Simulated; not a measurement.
# CaO, r2SCAN: a self-consistent calculation at fixed positions

Program: an electronic-structure code (development build), plane waves with its own PAW datasets. The cell matches entry 9006736 of the Crystallography Open Database, at 1.007 times its volume per atom.

## Input

Lengths are in Å, energies in eV and positions fractional. Keys for the starting density, mixing and convergence are left out.

```yaml
crystal:
  lattice:
    - [0.0, 2.47187586, 2.47187586]
    - [2.47187586, 0.0, 2.47187586]
    - [2.47187586, 2.47187586, 0.0]
  atoms:
    - { symbol: Ca, position: [0.0, 0.0, 0.0] }
    - { symbol: O, position: [0.5, 0.5, 0.5] }
kpoints:
  mp_grid: { grid: [6, 6, 6], shift: [0.0, 0.0, 0.0] }
magnetization:
  spin_polarized: false
scf:
  occupations: { method: fermi_dirac, width: 0.0444 }
  lower_state_search: "off"
hamiltonian:
  pseudopotentials: { kind: paw }
  xc: r2scan
basis:
  ecutwfc: 500
```

## Result

- Free energy: -2394.0153 eV per cell, -1197.0077 eV per atom (its zero depends on the PAW datasets)
- Energy extrapolated to zero smearing: -2394.0153 eV per cell
- Valence electrons: 16
- k-points at the start of the run: 16
- Spin: not polarised

Electrons near each atom are the smooth valence density's integral over a sphere (radii in Å: Ca 1.40, O 0.95). The spheres may overlap, only waves up to 11 Å⁻¹ are summed, and the values aren't ionic charges.

| Atom | Electrons |
|---|---|
| Ca 1 | 8.52 |
| O 2 | 5.66 |

Long-wave Fourier components of the smooth valence density, as its integral over the cell times exp(-iG·r), in electrons:

| h k l | d, Å | Re | Im |
|---|---|---|---|
| 0 0 1 | 2.854 | 0.96 | 0.00 |
| 0 1 0 | 2.854 | 0.96 | 0.00 |
| 1 0 0 | 2.854 | 0.96 | 0.00 |
| 1 1 1 | 2.854 | 0.96 | 0.00 |
| 0 1 1 | 2.472 | 8.66 | 0.00 |
| 1 0 1 | 2.472 | 8.66 | 0.00 |
| 1 1 0 | 2.472 | 8.66 | 0.00 |
| 1 2 1 | 1.748 | 5.21 | 0.00 |
| 2 1 1 | 1.748 | 5.21 | 0.00 |
| 0 1 -1 | 1.748 | 5.21 | 0.00 |
| 1 0 -1 | 1.748 | 5.21 | 0.00 |
| 1 1 2 | 1.748 | 5.21 | 0.00 |
| 1 -1 0 | 1.748 | 5.21 | 0.00 |
| 0 1 2 | 1.491 | 0.27 | 0.00 |

This state isn't known to be the ground state.
